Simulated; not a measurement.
# CdIr2Te4, PBE: a self-consistent calculation at fixed positions

Program: an electronic-structure code (development build), plane waves with its own PAW datasets. The cell is a known structure type with other elements put in, then strained and with its atoms displaced. It was generated, and needn't be a real material.

## Input

Lengths are in Å, energies in eV and positions fractional. Keys for the starting density, mixing and convergence are left out.

```yaml
crystal:
  lattice:
    - [-0.001949, 5.779983, -0.138384]
    - [5.864223, -0.001949, -0.021948]
    - [2.952408, 3.023131, -5.732404]
  atoms:
    - { symbol: Cd, position: [0.996488, 0.004652, 0.994772] }
    - { symbol: Ir, position: [0.747116, 0.236546, 0.504666] }
    - { symbol: Ir, position: [0.497003, 0.500991, 0.996402] }
    - { symbol: Te, position: [0.394846, 0.406319, 0.719734] }
    - { symbol: Te, position: [0.592329, 0.122582, 0.277072] }
    - { symbol: Te, position: [0.867285, 0.860968, 0.735167] }
    - { symbol: Te, position: [0.138398, 0.599259, 0.268043] }
kpoints:
  mp_grid: { grid: [4, 4, 3], shift: [0.5, 0.5, 0.5] }
magnetization:
  spin_polarized: false
scf:
  occupations: { method: fermi_dirac }
  lower_state_search: "off"
hamiltonian:
  pseudopotentials: { kind: paw }
  xc: pbe
basis:
  ecutwfc: 420
```

## Result

- Free energy: -60043.1530 eV per cell, -8577.5933 eV per atom (its zero depends on the PAW datasets)
- Energy extrapolated to zero smearing: -60043.0650 eV per cell
- Valence electrons: 118
- k-points at the start of the run: 24
- Spin: not polarised

Electrons near each atom are the smooth valence density's integral over a sphere (radii in Å: Cd 1.40, Ir 1.40, Te 1.40). The spheres may overlap, only waves up to 11 Å⁻¹ are summed, and the values aren't ionic charges.

| Atom | Electrons |
|---|---|
| Cd 1 | 18.97 |
| Ir 2 | 16.31 |
| Ir 3 | 16.31 |
| Te 4 | 14.32 |
| Te 5 | 14.29 |
| Te 6 | 14.39 |
| Te 7 | 14.35 |

Long-wave Fourier components of the smooth valence density, as its integral over the cell times exp(-iG·r), in electrons:

| h k l | d, Å | Re | Im |
|---|---|---|---|
| 0 0 1 | 5.647 | 9.99 | 1.31 |
| 1 0 1 | 5.244 | 0.37 | -12.2 |
| 0 1 1 | 5.221 | -1.01 | 14.0 |
| 0 1 0 | 5.189 | 0.60 | -13.1 |
| 1 0 0 | 5.045 | -1.11 | 12.9 |
| 1 -1 0 | 4.117 | 16.4 | 3.00 |
| 1 1 1 | 4.113 | 16.2 | -1.05 |
| 1 1 2 | 3.388 | 37.8 | -38.5 |
| 1 -1 1 | 3.373 | 36.6 | 40.7 |
| 1 -1 -1 | 3.282 | 35.5 | -39.4 |
| 1 1 0 | 3.264 | 34.5 | 40.3 |
| 1 0 2 | 3.225 | 5.15 | 12.2 |
| 0 1 2 | 3.179 | 6.59 | -9.39 |
| 0 1 -1 | 3.157 | 6.08 | 11.4 |

This state isn't known to be the ground state.
